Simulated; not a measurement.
# BiCl, PBE: a self-consistent calculation at fixed positions

Program: an electronic-structure code (development build), plane waves with its own PAW datasets. The cell is a known structure type with other elements put in, at an estimated volume. It was generated, and needn't be a real material.

## Input

Lengths are in Å, energies in eV and positions fractional. Keys for the starting density, mixing and convergence are left out.

```yaml
crystal:
  lattice:
    - [4.027656, 0.0, 0.0]
    - [0.0, 4.027656, 0.0]
    - [0.0, 0.0, 4.027656]
  atoms:
    - { symbol: Bi, position: [0.0, 0.0, 0.0] }
    - { symbol: Cl, position: [0.5, 0.5, 0.5] }
kpoints:
  mp_grid: { grid: [5, 5, 5], shift: [0.0, 0.0, 0.0] }
magnetization:
  spin_polarized: false
scf:
  occupations: { method: fermi_dirac }
  lower_state_search: "off"
hamiltonian:
  pseudopotentials: { kind: paw }
  xc: pbe
basis:
  ecutwfc: 420
```

## Result

- Free energy: -13475.8631 eV per cell, -6737.9315 eV per atom (its zero depends on the PAW datasets)
- Energy extrapolated to zero smearing: -13475.8218 eV per cell
- Valence electrons: 22
- k-points at the start of the run: 10
- Spin: not polarised

Electrons near each atom are the smooth valence density's integral over a sphere (radii in Å: Bi 1.40, Cl 1.28). The spheres may overlap, only waves up to 11 Å⁻¹ are summed, and the values aren't ionic charges.

| Atom | Electrons |
|---|---|
| Bi 1 | 12.49 |
| Cl 2 | 6.07 |

Long-wave Fourier components of the smooth valence density, as its integral over the cell times exp(-iG·r), in electrons:

| h k l | d, Å | Re | Im |
|---|---|---|---|
| 0 0 1 | 4.028 | 5.21 | 0.00 |
| 0 1 0 | 4.028 | 5.21 | 0.00 |
| 1 0 0 | 4.028 | 5.21 | 0.00 |
| 0 1 1 | 2.848 | 10.6 | 0.00 |
| 0 1 -1 | 2.848 | 10.6 | 0.00 |
| 1 0 1 | 2.848 | 10.6 | 0.00 |
| 1 0 -1 | 2.848 | 10.6 | 0.00 |
| 1 1 0 | 2.848 | 10.6 | 0.00 |
| 1 -1 0 | 2.848 | 10.6 | 0.00 |
| 1 1 1 | 2.325 | 3.57 | 0.00 |
| 1 1 -1 | 2.325 | 3.57 | 0.00 |
| 1 -1 1 | 2.325 | 3.57 | 0.00 |
| 1 -1 -1 | 2.325 | 3.57 | 0.00 |
| 0 0 2 | 2.014 | 5.92 | 0.00 |

This state isn't known to be the ground state.
